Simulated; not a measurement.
# TlCs2F12BiCdPt, r2SCAN: a self-consistent calculation at fixed positions

Program: an electronic-structure code (development build), plane waves with its own PAW datasets. The cell is a stack of two films. It was generated, and needn't be a real material.

## Input

Lengths are in Å, energies in eV and positions fractional. Keys for the starting density, mixing and convergence are left out.

```yaml
crystal:
  lattice:
    - [6.13698, -0.012001, -0.008487]
    - [3.079544, -5.618624, -0.008873]
    - [-0.0152, 0.009, 10.983018]
  atoms:
    - { symbol: Tl, position: [0.784992, 0.869383, 0.091337] }
    - { symbol: Cs, position: [0.796629, 0.88429, 0.560856] }
    - { symbol: Cs, position: [0.110149, 0.196797, 0.250455] }
    - { symbol: F, position: [0.283008, 0.837236, 0.55652] }
    - { symbol: F, position: [0.620215, 0.685897, 0.258538] }
    - { symbol: F, position: [0.600762, 0.217474, 0.261134] }
    - { symbol: F, position: [0.304927, 0.364971, 0.549669] }
    - { symbol: F, position: [0.742214, 0.383619, 0.547423] }
    - { symbol: F, position: [0.124771, 0.685049, 0.247561] }
    - { symbol: Bi, position: [0.443805, 0.532493, 0.397763] }
    - { symbol: F, position: [0.717507, 0.15244, 0.757033] }
    - { symbol: F, position: [0.206318, 0.230918, 0.841956] }
    - { symbol: F, position: [0.674857, 0.337221, 0.953912] }
    - { symbol: F, position: [0.891269, 0.535471, 0.702796] }
    - { symbol: F, position: [0.791125, 0.715757, 0.912056] }
    - { symbol: F, position: [0.288697, 0.642986, 0.803079] }
    - { symbol: Cd, position: [0.973905, 0.995194, 0.882503] }
    - { symbol: Pt, position: [0.315701, 0.341361, 0.72552] }
kpoints:
  mp_grid: { grid: [4, 3, 2], shift: [0.0, 0.5, 0.5] }
magnetization:
  spin_polarized: false
scf:
  occupations: { method: fermi_dirac }
  lower_state_search: "off"
hamiltonian:
  pseudopotentials: { kind: paw }
  xc: r2scan
basis:
  ecutwfc: 500
```

## Result

- Free energy: -65759.8185 eV per cell, -3653.3233 eV per atom (its zero depends on the PAW datasets)
- Energy extrapolated to zero smearing: -65759.6782 eV per cell
- Valence electrons: 168
- k-points at the start of the run: 12
- Spin: not polarised

Electrons near each atom are the smooth valence density's integral over a sphere (radii in Å: Tl 1.40, Cs 1.40, F 0.96, Bi 1.40, Cd 1.40, Pt 1.40). The spheres may overlap, only waves up to 11 Å⁻¹ are summed, and the values aren't ionic charges.

| Atom | Electrons |
|---|---|
| Tl 1 | 11.14 |
| Cs 2 | 6.73 |
| Cs 3 | 6.68 |
| F 4 | 6.65 |
| F 5 | 6.67 |
| F 6 | 6.68 |
| F 7 | 6.76 |
| F 8 | 6.65 |
| F 9 | 6.68 |
| Bi 10 | 12.43 |
| F 11 | 6.74 |
| F 12 | 6.83 |
| F 13 | 6.62 |
| F 14 | 6.58 |
| F 15 | 6.62 |
| F 16 | 6.65 |
| Cd 17 | 18.63 |
| Pt 18 | 17.19 |

Long-wave Fourier components of the smooth valence density, as its integral over the cell times exp(-iG·r), in electrons:

| h k l | d, Å | Re | Im |
|---|---|---|---|
| 0 0 1 | 10.983 | -0.54 | 27.1 |
| 0 1 0 | 5.613 | -9.30 | -6.20 |
| 0 0 2 | 5.492 | -21.9 | 16.2 |
| 1 1 0 | 5.394 | 17.6 | 30.0 |
| 1 0 0 | 5.376 | 1.95 | 5.52 |
| 0 1 -1 | 5.001 | 6.83 | 3.03 |
| 0 1 1 | 4.995 | 45.2 | 5.36 |
| 1 1 -1 | 4.848 | 8.50 | 7.21 |
| 1 1 1 | 4.835 | -13.4 | 2.82 |
| 1 0 -1 | 4.832 | 13.2 | 5.35 |
| 1 0 1 | 4.825 | 33.2 | 34.0 |
| 0 1 -2 | 3.928 | 6.34 | 9.83 |
| 0 1 2 | 3.922 | 11.0 | 14.7 |
| 1 1 -2 | 3.854 | 6.97 | -38.7 |

This state isn't known to be the ground state.
